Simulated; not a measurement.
# Sr2H2I2, PBE0: a self-consistent calculation at fixed positions

Program: an electronic-structure code (development build), plane waves with its own PAW datasets. The cell is a known structure type with other elements put in, at an estimated volume. It was generated, and needn't be a real material.

## Input

Lengths are in Å, energies in eV and positions fractional. Keys for the starting density, mixing and convergence are left out.

```yaml
crystal:
  lattice:
    - [4.758659, 0.0, 0.0]
    - [0.0, 4.758659, 0.0]
    - [0.0, 0.0, 7.754013]
  atoms:
    - { symbol: Sr, position: [0.0, 0.5, 0.19] }
    - { symbol: Sr, position: [0.5, 0.0, 0.81] }
    - { symbol: H, position: [0.0, 0.0, 0.0] }
    - { symbol: H, position: [0.5, 0.5, 0.0] }
    - { symbol: I, position: [0.0, 0.5, 0.68] }
    - { symbol: I, position: [0.5, 0.0, 0.32] }
kpoints:
  mp_grid: { grid: [2, 2, 1], shift: [0, 0, 0] }
magnetization:
  spin_polarized: false
scf:
  occupations: { method: fermi_dirac }
hamiltonian:
  pseudopotentials: { kind: paw }
  xc: pbe0
basis:
  ecutwfc: 420
```

## Result

The hybrid ran on the mesh above. Its free energy and density were then corrected to a 4×4×3 mesh, by adding the change that a PBE run showed between the two meshes.

- Free energy: -22165.3534 eV per cell, -3694.2256 eV per atom (its zero depends on the PAW datasets)
- Valence electrons: 56
- k-points at the start of the run: 3
- Spin: not polarised

Electrons near each atom are the smooth valence density's integral over a sphere (radii in Å: Sr 1.40, H 0.66, I 1.40). The spheres may overlap, only waves up to 11 Å⁻¹ are summed, and the values aren't ionic charges.

| Atom | Electrons |
|---|---|
| Sr 1 | 7.90 |
| Sr 2 | 7.90 |
| H 3 | 0.60 |
| H 4 | 0.60 |
| I 5 | 15.14 |
| I 6 | 15.14 |

Long-wave Fourier components of the smooth valence density, as its integral over the cell times exp(-iG·r), in electrons:

| h k l | d, Å | Re | Im |
|---|---|---|---|
| 0 0 1 | 7.754 | -4.91 | 0.00 |
| 0 1 1 | 4.056 | 0.00 | -11.5 |
| 0 1 -1 | 4.056 | 0.00 | 11.5 |
| 1 0 1 | 4.056 | 0.00 | 11.5 |
| 1 0 -1 | 4.056 | 0.00 | -11.5 |
| 0 0 2 | 3.877 | -22.2 | 0.00 |
| 1 1 0 | 3.365 | -30.8 | 0.00 |
| 1 -1 0 | 3.365 | -30.8 | 0.00 |
| 1 1 1 | 3.087 | 7.02 | 0.00 |
| 1 1 -1 | 3.087 | 7.02 | 0.00 |
| 1 -1 1 | 3.087 | 7.02 | 0.00 |
| 1 -1 -1 | 3.087 | 7.02 | 0.00 |
| 0 1 2 | 3.006 | 0.00 | 22.0 |
| 0 1 -2 | 3.006 | 0.00 | -22.0 |

This state isn't known to be the ground state.
